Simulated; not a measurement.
# Br2N2Ti2, revPBE: a self-consistent calculation at fixed positions

Program: an electronic-structure code (development build), plane waves with its own PAW datasets. The cell is a known structure type with other elements put in, at an estimated volume. It was generated, and needn't be a real material.

## Input

Lengths are in Å, energies in eV and positions fractional. Keys for the starting density, mixing and convergence are left out.

```yaml
crystal:
  lattice:
    - [4.04819851, 0.0, 0.0]
    - [0.0, 3.35002092, 0.0]
    - [0.0, 0.0, 8.02339208]
  atoms:
    - { symbol: Br, position: [0.0, 0.0, 0.33] }
    - { symbol: Br, position: [0.5, 0.5, 0.67] }
    - { symbol: "N", position: [0.0, 0.0, 0.95] }
    - { symbol: "N", position: [0.5, 0.5, 0.05] }
    - { symbol: Ti, position: [0.0, 0.5, 0.1] }
    - { symbol: Ti, position: [0.5, 0.0, 0.9] }
kpoints:
  mp_grid: { grid: [5, 5, 3], shift: [0.0, 0.0, 0.0] }
magnetization:
  spin_polarized: false
scf:
  occupations: { method: fermi_dirac, width: 0.0134 }
  lower_state_search: "off"
hamiltonian:
  pseudopotentials: { kind: paw }
  xc: revpbe
basis:
  ecutwfc: 420
```

## Result

- Free energy: -11358.8603 eV per cell, -1893.1434 eV per atom (its zero depends on the PAW datasets)
- Energy extrapolated to zero smearing: -11358.8603 eV per cell
- Valence electrons: 48
- k-points at the start of the run: 18
- Spin: not polarised

Electrons near each atom are the smooth valence density's integral over a sphere (radii in Å: Br 1.40, N 1.02, Ti 1.40). The spheres may overlap, only waves up to 11 Å⁻¹ are summed, and the values aren't ionic charges.

| Atom | Electrons |
|---|---|
| Br 1 | 6.19 |
| Br 2 | 6.19 |
| N 3 | 4.92 |
| N 4 | 4.92 |
| Ti 5 | 11.39 |
| Ti 6 | 11.39 |

Long-wave Fourier components of the smooth valence density, as its integral over the cell times exp(-iG·r), in electrons:

| h k l | d, Å | Re | Im |
|---|---|---|---|
| 0 0 1 | 8.023 | 20.8 | 0.00 |
| 0 0 2 | 4.012 | 7.43 | 0.00 |
| 1 0 1 | 3.614 | 0.00 | -13.8 |
| 1 0 -1 | 3.614 | 0.00 | 13.8 |
| 0 1 1 | 3.091 | 0.00 | 5.44 |
| 0 1 -1 | 3.091 | 0.00 | -5.44 |
| 1 0 2 | 2.849 | 0.00 | -4.97 |
| 1 0 -2 | 2.849 | 0.00 | 4.97 |
| 0 0 3 | 2.675 | 4.19 | 0.00 |
| 1 1 0 | 2.581 | -2.52 | 0.00 |
| 1 -1 0 | 2.581 | -2.52 | 0.00 |
| 0 1 2 | 2.571 | 0.00 | 18.9 |
| 0 1 -2 | 2.571 | 0.00 | -18.9 |
| 1 1 1 | 2.457 | -6.08 | 0.00 |

This state isn't known to be the ground state.
